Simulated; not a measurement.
# B4Ru2, r2SCAN: a self-consistent calculation at fixed positions

Program: an electronic-structure code (development build), plane waves with its own PAW datasets. The cell is strained, with displaced atoms. It was generated, and needn't be a real material.

## Input

Lengths are in Å, energies in eV and positions fractional. Keys for the starting density, mixing and convergence are left out.

```yaml
crystal:
  lattice:
    - [4.68181, -0.002759, 0.039734]
    - [-0.001702, 2.961867, 0.053526]
    - [0.034601, 0.075571, 4.118166]
  atoms:
    - { symbol: B, position: [0.04513, 0.245747, 0.637582] }
    - { symbol: B, position: [0.434918, 0.257004, 0.638721] }
    - { symbol: B, position: [0.545041, 0.766665, 0.344113] }
    - { symbol: B, position: [0.940016, 0.751862, 0.367559] }
    - { symbol: Ru, position: [0.258715, 0.217059, 0.162904] }
    - { symbol: Ru, position: [0.756325, 0.738552, 0.839807] }
kpoints:
  mp_grid: { grid: [4, 6, 5], shift: [0.5, 0.5, 0.5] }
magnetization:
  spin_polarized: false
scf:
  occupations: { method: methfessel_paxton, width: 0.184 }
  lower_state_search: "off"
hamiltonian:
  pseudopotentials: { kind: paw }
  xc: r2scan
basis:
  ecutwfc: 500
```

## Result

- Free energy: -12409.0049 eV per cell, -2068.1675 eV per atom (its zero depends on the PAW datasets)
- Energy extrapolated to zero smearing: -12409.0054 eV per cell
- Valence electrons: 44
- k-points at the start of the run: 60
- Spin: not polarised

Electrons near each atom are the smooth valence density's integral over a sphere (radii in Å: B 1.15, Ru 1.40). The spheres may overlap, only waves up to 11 Å⁻¹ are summed, and the values aren't ionic charges.

| Atom | Electrons |
|---|---|
| B 1 | 3.23 |
| B 2 | 3.11 |
| B 3 | 3.21 |
| B 4 | 3.18 |
| Ru 5 | 15.70 |
| Ru 6 | 15.63 |

Long-wave Fourier components of the smooth valence density, as its integral over the cell times exp(-iG·r), in electrons:

| h k l | d, Å | Re | Im |
|---|---|---|---|
| 1 0 0 | 4.681 | -0.16 | -0.05 |
| 0 0 1 | 4.116 | 7.74 | -0.19 |
| 1 0 1 | 3.117 | -15.8 | 1.24 |
| 1 0 -1 | 3.065 | 15.0 | -0.82 |
| 0 1 0 | 2.960 | 1.44 | 0.18 |
| 1 -1 0 | 2.504 | 16.8 | -2.84 |
| 1 1 0 | 2.500 | -17.1 | -1.50 |
| 0 1 1 | 2.446 | -9.71 | -1.71 |
| 0 1 -1 | 2.363 | 10.3 | 2.12 |
| 2 0 0 | 2.341 | -12.0 | 1.69 |
| 1 1 1 | 2.176 | -6.96 | -0.59 |
| 1 -1 -1 | 2.160 | 6.87 | -1.41 |
| 1 -1 1 | 2.119 | 5.15 | -0.98 |
| 1 1 -1 | 2.100 | -5.24 | -0.70 |

This state isn't known to be the ground state.
